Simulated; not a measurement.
# ReF6K2, r2SCAN: a self-consistent calculation at fixed positions

Program: an electronic-structure code (development build), plane waves with its own PAW datasets. The cell is strained, with displaced atoms. It was generated, and needn't be a real material.

## Input

Lengths are in Å, energies in eV and positions fractional. Keys for the starting density, mixing and convergence are left out.

```yaml
crystal:
  lattice:
    - [2.817288, 4.932234, 0.006652]
    - [-2.877114, 4.966774, 0.050276]
    - [-0.033993, 0.025611, 4.455099]
  atoms:
    - { symbol: Re, position: [0.969499, 0.016133, 0.013401] }
    - { symbol: F, position: [0.348318, 0.856357, 0.219364] }
    - { symbol: F, position: [0.791316, 0.336668, 0.222518] }
    - { symbol: F, position: [0.835105, 0.817377, 0.252793] }
    - { symbol: F, position: [0.137535, 0.168706, 0.788697] }
    - { symbol: F, position: [0.160347, 0.69771, 0.802011] }
    - { symbol: F, position: [0.684166, 0.100658, 0.769217] }
    - { symbol: K, position: [0.316654, 0.346434, 0.292059] }
    - { symbol: K, position: [0.676196, 0.654854, 0.743018] }
kpoints:
  mp_grid: { grid: [4, 4, 4], shift: [0.0, 0.0, 0.5] }
magnetization:
  spin_polarized: false
scf:
  occupations: { method: fermi_dirac }
  lower_state_search: "off"
hamiltonian:
  pseudopotentials: { kind: paw }
  xc: r2scan
basis:
  ecutwfc: 500
```

## Result

- Free energy: -18829.1419 eV per cell, -2092.1269 eV per atom (its zero depends on the PAW datasets)
- Energy extrapolated to zero smearing: -18828.9540 eV per cell
- Valence electrons: 75
- k-points at the start of the run: 32
- Spin: not polarised

Electrons near each atom are the smooth valence density's integral over a sphere (radii in Å: Re 1.40, F 0.96, K 1.40). The spheres may overlap, only waves up to 11 Å⁻¹ are summed, and the values aren't ionic charges.

| Atom | Electrons |
|---|---|
| Re 1 | 14.86 |
| F 2 | 6.74 |
| F 3 | 6.82 |
| F 4 | 6.78 |
| F 5 | 6.82 |
| F 6 | 6.82 |
| F 7 | 6.85 |
| K 8 | 7.84 |
| K 9 | 7.86 |

Long-wave Fourier components of the smooth valence density, as the integral over the cell of the density times exp(-iG·r), in electrons:

| h k l | d, Å | Re | Im |
|---|---|---|---|
| 0 1 0 | 4.961 | 13.2 | 1.10 |
| 1 1 0 | 4.949 | 10.2 | 0.54 |
| 1 0 0 | 4.910 | 11.5 | 4.08 |
| 0 0 1 | 4.455 | 15.3 | -1.13 |
| 0 1 1 | 3.346 | 9.60 | 1.93 |
| 1 1 1 | 3.330 | 11.6 | -1.43 |
| 1 0 -1 | 3.311 | 10.6 | -1.37 |
| 1 1 -1 | 3.292 | 11.4 | -1.12 |
| 1 0 1 | 3.287 | 10.3 | 2.89 |
| 0 1 -1 | 3.284 | 11.3 | -1.65 |
| 1 2 0 | 2.870 | 5.57 | 0.38 |
| 1 -1 0 | 2.847 | 7.09 | 2.59 |
| 2 1 0 | 2.840 | 6.30 | 2.99 |
| 0 2 0 | 2.481 | -8.15 | -0.38 |

This state isn't known to be the ground state.
